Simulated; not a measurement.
# PbZn, PBE: a self-consistent calculation at fixed positions

Program: an electronic-structure code (development build), plane waves with its own PAW datasets. The cell is a known structure type with other elements put in, at an estimated volume. It was generated, and needn't be a real material.

## Input

Lengths are in Å, energies in eV and positions fractional. Keys for the starting density, mixing and convergence are left out.

```yaml
crystal:
  lattice:
    - [0.0, 2.810083, 2.810083]
    - [2.810083, 0.0, 2.810083]
    - [2.810083, 2.810083, 0.0]
  atoms:
    - { symbol: Pb, position: [0.0, 0.0, 0.0] }
    - { symbol: Zn, position: [0.5, 0.5, 0.5] }
kpoints:
  mp_grid: { grid: [6, 6, 6], shift: [0.0, 0.0, 0.0] }
magnetization:
  spin_polarized: false
scf:
  occupations: { method: fermi_dirac, width: 0.0538 }
  lower_state_search: "off"
hamiltonian:
  pseudopotentials: { kind: paw }
  xc: pbe
basis:
  ecutwfc: 420
```

## Result

- Free energy: -15224.8149 eV per cell, -7612.4074 eV per atom (its zero depends on the PAW datasets)
- Energy extrapolated to zero smearing: -15224.8093 eV per cell
- Valence electrons: 26
- k-points at the start of the run: 16
- Spin: not polarised

Electrons near each atom are the smooth valence density's integral over a sphere (radii in Å: Pb 1.40, Zn 1.40). The spheres may overlap, only waves up to 11 Å⁻¹ are summed, and the values aren't ionic charges.

| Atom | Electrons |
|---|---|
| Pb 1 | 12.11 |
| Zn 2 | 11.22 |

Long-wave Fourier components of the smooth valence density, as its integral over the cell times exp(-iG·r), in electrons:

| h k l | d, Å | Re | Im |
|---|---|---|---|
| 0 1 0 | 3.245 | -0.70 | 0.00 |
| 1 0 0 | 3.245 | -0.70 | 0.00 |
| 0 0 1 | 3.245 | -0.70 | 0.00 |
| 1 1 1 | 3.245 | -0.70 | 0.00 |
| 0 1 1 | 2.810 | 15.0 | 0.00 |
| 1 0 1 | 2.810 | 15.0 | 0.00 |
| 1 1 0 | 2.810 | 15.0 | 0.00 |
| 1 -1 0 | 1.987 | 10.5 | 0.00 |
| 0 1 -1 | 1.987 | 10.5 | 0.00 |
| 1 0 -1 | 1.987 | 10.5 | 0.00 |
| 1 2 1 | 1.987 | 10.5 | 0.00 |
| 2 1 1 | 1.987 | 10.5 | 0.00 |
| 1 1 2 | 1.987 | 10.5 | 0.00 |
| 0 2 1 | 1.694 | -2.44 | 0.00 |

This state isn't known to be the ground state.
